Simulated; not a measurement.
# F6Rb2KPd, a composed functional: a self-consistent calculation at fixed positions

Program: an electronic-structure code (development build), plane waves with its own PAW datasets. The cell is a known structure type with other elements put in, then strained and with its atoms displaced. It was generated, and needn't be a real material.

## Input

Lengths are in Å, energies in eV and positions fractional. Keys for the starting density, mixing and convergence are left out.

```yaml
crystal:
  lattice:
    - [-0.198464, 4.523908, 4.536413]
    - [4.453201, -0.082824, 4.420772]
    - [4.469249, 4.424315, -0.098872]
  atoms:
    - { symbol: F, position: [0.76239, 0.225377, 0.241068] }
    - { symbol: F, position: [0.208996, 0.781747, 0.264961] }
    - { symbol: F, position: [0.192643, 0.77665, 0.817833] }
    - { symbol: F, position: [0.750806, 0.20471, 0.793314] }
    - { symbol: F, position: [0.214204, 0.208738, 0.806363] }
    - { symbol: F, position: [0.818031, 0.799343, 0.210292] }
    - { symbol: Rb, position: [0.246812, 0.250083, 0.262831] }
    - { symbol: Rb, position: [0.735178, 0.774494, 0.763076] }
    - { symbol: K, position: [0.539235, 0.520926, 0.477063] }
    - { symbol: Pd, position: [0.010557, 0.021577, 0.008875] }
kpoints:
  mp_grid: { grid: [4, 4, 4], shift: [0.0, 0.0, 0.5] }
magnetization:
  spin_polarized: false
scf:
  occupations: { method: gaussian, width: 0.0115 }
  lower_state_search: "off"
hamiltonian:
  pseudopotentials: { kind: paw }
  xc: { exchange: slater, correlation: pbe }
basis:
  ecutwfc: 420
```

## Result

- Free energy: -19236.3540 eV per cell, -1923.6354 eV per atom (its zero depends on the PAW datasets)
- Energy extrapolated to zero smearing: -19236.3532 eV per cell
- Valence electrons: 87
- k-points at the start of the run: 32
- Spin: not polarised

Electrons near each atom are the smooth valence density's integral over a sphere (radii in Å: F 0.96, Rb 1.40, K 1.40, Pd 1.40). The spheres may overlap, only waves up to 11 Å⁻¹ are summed, and the values aren't ionic charges.

| Atom | Electrons |
|---|---|
| F 1 | 6.64 |
| F 2 | 6.63 |
| F 3 | 6.63 |
| F 4 | 6.61 |
| F 5 | 6.75 |
| F 6 | 6.69 |
| Rb 7 | 7.41 |
| Rb 8 | 7.41 |
| K 9 | 7.91 |
| Pd 10 | 18.11 |

Long-wave Fourier components of the smooth valence density, as its integral over the cell times exp(-iG·r), in electrons:

| h k l | d, Å | Re | Im |
|---|---|---|---|
| 1 0 0 | 5.394 | 16.5 | 0.94 |
| 0 0 1 | 5.239 | 16.2 | -2.85 |
| 0 1 0 | 5.215 | 17.9 | -1.15 |
| 1 1 1 | 5.090 | 13.1 | -2.91 |
| 0 1 1 | 4.554 | 22.5 | -1.25 |
| 1 1 0 | 4.524 | 23.0 | 0.10 |
| 1 0 1 | 4.513 | 21.5 | -3.91 |
| 1 0 -1 | 3.288 | 18.3 | -0.29 |
| 1 -1 0 | 3.272 | 16.7 | -1.88 |
| 2 1 1 | 3.199 | 16.3 | -4.41 |
| 0 1 -1 | 3.191 | 17.2 | -3.05 |
| 1 1 2 | 3.143 | 15.0 | -3.69 |
| 1 2 1 | 3.137 | 15.6 | -5.18 |
| 1 -1 -1 | 2.811 | 7.58 | 1.44 |

This state isn't known to be the ground state.
